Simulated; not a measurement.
# Ba2Co2S4, BLYP: a self-consistent calculation at fixed positions

Program: an electronic-structure code (development build), plane waves with its own PAW datasets. The cell matches entry 2020225 of the Crystallography Open Database, at 0.990 times its volume per atom.

## Input

Lengths are in Å, energies in eV and positions fractional. Keys for the starting density, mixing and convergence are left out.

```yaml
crystal:
  lattice:
    - [4.55444233, 0.0, 0.0]
    - [0.0, 8.90657574, 0.0]
    - [-4.51992026, 0.0, 4.55794038]
  atoms:
    - { symbol: Ba, position: [0.0, 0.1976, 0.25] }
    - { symbol: Ba, position: [0.0, 0.8024, 0.75] }
    - { symbol: Co, position: [0.0, 0.5938, 0.25] }
    - { symbol: Co, position: [0.0, 0.4062, 0.75] }
    - { symbol: S, position: [0.0, 0.849, 0.25] }
    - { symbol: S, position: [0.0, 0.151, 0.75] }
    - { symbol: S, position: [0.5, 0.5, 0.25] }
    - { symbol: S, position: [0.5, 0.5, 0.75] }
kpoints:
  mp_grid: { grid: [6, 2, 4], shift: [0.5, 0.5, 0.0] }
magnetization:
  spin_polarized: false
scf:
  occupations: { method: fermi_dirac }
  lower_state_search: "off"
hamiltonian:
  pseudopotentials: { kind: paw }
  xc: blyp
basis:
  ecutwfc: 420
```

## Result

- Free energy: -25841.0076 eV per cell, -3230.1259 eV per atom (its zero depends on the PAW datasets)
- Energy extrapolated to zero smearing: -25840.8809 eV per cell
- Valence electrons: 78
- k-points at the start of the run: 12
- Spin: not polarised

Electrons near each atom are the smooth valence density's integral over a sphere (radii in Å: Ba 1.40, Co 1.39, S 1.32). The spheres may overlap, only waves up to 11 Å⁻¹ are summed, and the values aren't ionic charges.

| Atom | Electrons |
|---|---|
| Ba 1 | 7.37 |
| Ba 2 | 7.37 |
| Co 3 | 16.63 |
| Co 4 | 16.63 |
| S 5 | 5.38 |
| S 6 | 5.38 |
| S 7 | 5.36 |
| S 8 | 5.36 |

Long-wave Fourier components of the smooth valence density, as its integral over the cell times exp(-iG·r), in electrons:

| h k l | d, Å | Re | Im |
|---|---|---|---|
| 0 1 0 | 8.907 | -26.1 | 0.00 |
| 0 2 0 | 4.453 | 7.56 | 0.00 |
| 0 1 1 | 4.058 | 12.3 | 0.00 |
| 0 1 -1 | 4.058 | -12.3 | 0.00 |
| 1 1 -1 | 4.055 | -12.3 | 0.00 |
| 1 -1 -1 | 4.055 | 12.3 | 0.00 |
| 1 0 0 | 3.234 | 34.0 | 0.00 |
| 1 0 -2 | 3.209 | -33.9 | 0.00 |
| 0 2 1 | 3.185 | -22.9 | 0.00 |
| 0 2 -1 | 3.185 | 22.9 | 0.00 |
| 1 2 -1 | 3.184 | 22.9 | 0.00 |
| 1 -2 -1 | 3.184 | -22.9 | 0.00 |
| 1 1 0 | 3.040 | -10.2 | 0.00 |
| 1 -1 0 | 3.040 | -10.2 | 0.00 |

This state isn't known to be the ground state.
